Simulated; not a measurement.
# TbB2Co3, PBE: a self-consistent calculation at fixed positions

Program: an electronic-structure code (development build), plane waves with its own PAW datasets. The cell is strained, with displaced atoms. It was generated, and needn't be a real material.

## Input

Lengths are in Å, energies in eV and positions fractional. Keys for the starting density, mixing and convergence are left out.

```yaml
crystal:
  lattice:
    - [5.259261, 0.032059, 0.030763]
    - [-2.601866, 4.495262, -0.017778]
    - [0.018343, -0.00165, 3.072742]
  atoms:
    - { symbol: Tb, position: [0.004252, 0.007771, 0.990733], spin: 0.0 }
    - { symbol: B, position: [0.32517, 0.660925, 0.005508] }
    - { symbol: B, position: [0.674229, 0.336137, 0.007356] }
    - { symbol: Co, position: [0.505298, 0.010349, 0.496039], spin: 0.1 }
    - { symbol: Co, position: [0.501718, 0.519393, 0.506936], spin: 0.1 }
    - { symbol: Co, position: [0.000463, 0.512766, 0.497016], spin: 0.1 }
kpoints:
  mp_grid: { grid: [4, 4, 6], shift: [0.0, 0.0, 0.5] }
magnetization:
  spin_polarized: true
scf:
  occupations: { method: cold, width: 0.0417 }
  lower_state_search: "off"
hamiltonian:
  pseudopotentials: { kind: paw }
  xc: pbe
basis:
  ecutwfc: 420
```

## Result

- Free energy: -25636.3744 eV per cell, -4272.7291 eV per atom (its zero depends on the PAW datasets)
- Valence electrons: 76
- Spin: collinear
- Total spin moment of the cell: about 5.9 μB

Electrons near each atom are the smooth valence density's integral over a sphere (radii in Å: Tb 1.40, B 1.15, Co 1.39). The spheres may overlap, only waves up to 11 Å⁻¹ are summed, and the values aren't ionic charges. The spin moments are the program's own, from other spheres that don't overlap.

| Atom | Electrons | Spin moment, μB |
|---|---|---|
| Tb 1 | 16.87 | 5.94 |
| B 2 | 2.84 | -0.01 |
| B 3 | 2.81 | -0.01 |
| Co 4 | 17.03 | 0.40 |
| Co 5 | 17.04 | -0.24 |
| Co 6 | 17.08 | -0.22 |

Long-wave Fourier components of the smooth valence density, as its integral over the cell times exp(-iG·r), in electrons:

| h k l | d, Å | Re | Im |
|---|---|---|---|
| 1 0 0 | 4.568 | -1.91 | 0.21 |
| 1 -1 0 | 4.519 | -2.23 | 0.38 |
| 0 1 0 | 4.511 | -2.10 | 1.27 |
| 0 0 1 | 3.073 | -23.7 | 0.56 |
| 2 -1 0 | 2.629 | 0.67 | -2.14 |
| 1 1 0 | 2.624 | 0.54 | -0.14 |
| 1 -2 0 | 2.597 | 0.72 | -1.35 |
| 1 0 1 | 2.561 | 20.6 | -0.56 |
| 1 -1 1 | 2.554 | 20.3 | 1.85 |
| 0 1 -1 | 2.541 | 20.3 | -2.11 |
| 1 0 -1 | 2.538 | 20.4 | -0.93 |
| 0 1 1 | 2.538 | 20.2 | -2.00 |
| 1 -1 -1 | 2.528 | 20.4 | -1.42 |
| 2 0 0 | 2.284 | 39.8 | -1.46 |

This state isn't known to be the ground state. An open f shell has many self-consistent states, and a run often ends in a higher one.
